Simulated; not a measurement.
# Lu4In4Rh4, r2SCAN: a self-consistent calculation at fixed positions

Program: an electronic-structure code (development build), plane waves with its own PAW datasets. The cell matches entry 1534746 of the Crystallography Open Database, at 1.047 times its volume per atom.

## Input

Lengths are in Å, energies in eV and positions fractional. Keys for the starting density, mixing and convergence are left out.

```yaml
crystal:
  lattice:
    - [7.00887859, 0.0, 0.0]
    - [0.0, 4.19456457, 0.0]
    - [0.0, 0.0, 8.61209737]
  atoms:
    - { symbol: Lu, position: [0.03837, 0.25, 0.82488] }
    - { symbol: Lu, position: [0.46163, 0.75, 0.32488] }
    - { symbol: Lu, position: [0.53837, 0.25, 0.67512] }
    - { symbol: Lu, position: [0.96163, 0.75, 0.17512] }
    - { symbol: In, position: [0.14215, 0.25, 0.44103] }
    - { symbol: In, position: [0.35785, 0.75, 0.94103] }
    - { symbol: In, position: [0.64215, 0.25, 0.05897] }
    - { symbol: In, position: [0.85785, 0.75, 0.55897] }
    - { symbol: Rh, position: [0.74589, 0.25, 0.36541] }
    - { symbol: Rh, position: [0.75411, 0.75, 0.86541] }
    - { symbol: Rh, position: [0.24589, 0.25, 0.13459] }
    - { symbol: Rh, position: [0.25411, 0.75, 0.63459] }
kpoints:
  mp_grid: { grid: [3, 4, 2], shift: [0.0, 0.5, 0.0] }
magnetization:
  spin_polarized: false
scf:
  occupations: { method: fermi_dirac }
  lower_state_search: "off"
hamiltonian:
  pseudopotentials: { kind: paw }
  xc: r2scan
basis:
  ecutwfc: 500
```

## Result

- Free energy: -107092.8509 eV per cell, -8924.4042 eV per atom (its zero depends on the PAW datasets)
- Energy extrapolated to zero smearing: -107092.7338 eV per cell
- Valence electrons: 220
- k-points at the start of the run: 8
- Spin: not polarised

Electrons near each atom are the smooth valence density's integral over a sphere (radii in Å: Lu 1.40, In 1.40, Rh 1.40). The spheres may overlap, only waves up to 11 Å⁻¹ are summed, and the values aren't ionic charges.

| Atom | Electrons |
|---|---|
| Lu 1 | 22.81 |
| Lu 2 | 22.81 |
| Lu 3 | 22.81 |
| Lu 4 | 22.81 |
| In 5 | 11.61 |
| In 6 | 11.61 |
| In 7 | 11.61 |
| In 8 | 11.61 |
| Rh 9 | 16.34 |
| Rh 10 | 16.34 |
| Rh 11 | 16.34 |
| Rh 12 | 16.34 |

Long-wave Fourier components of the smooth valence density, as the integral over the cell of the density times exp(-iG·r), in electrons:

| h k l | d, Å | Re | Im |
|---|---|---|---|
| 1 0 1 | 5.436 | 14.2 | 0.00 |
| 1 0 -1 | 5.436 | 14.2 | 0.00 |
| 0 0 2 | 4.306 | -25.6 | 0.00 |
| 0 1 1 | 3.771 | 17.6 | 0.00 |
| 0 1 -1 | 3.771 | -17.6 | 0.00 |
| 1 0 2 | 3.669 | -16.2 | 0.00 |
| 1 0 -2 | 3.669 | 16.2 | 0.00 |
| 2 0 0 | 3.504 | 10.1 | 0.00 |
| 1 1 1 | 3.321 | -14.8 | 0.00 |
| 1 1 -1 | 3.321 | -14.8 | 0.00 |
| 1 -1 1 | 3.321 | 14.8 | 0.00 |
| 1 -1 -1 | 3.321 | 14.8 | 0.00 |
| 2 0 1 | 3.246 | 16.3 | 0.00 |
| 2 0 -1 | 3.246 | -16.3 | 0.00 |

This state isn't known to be the ground state.
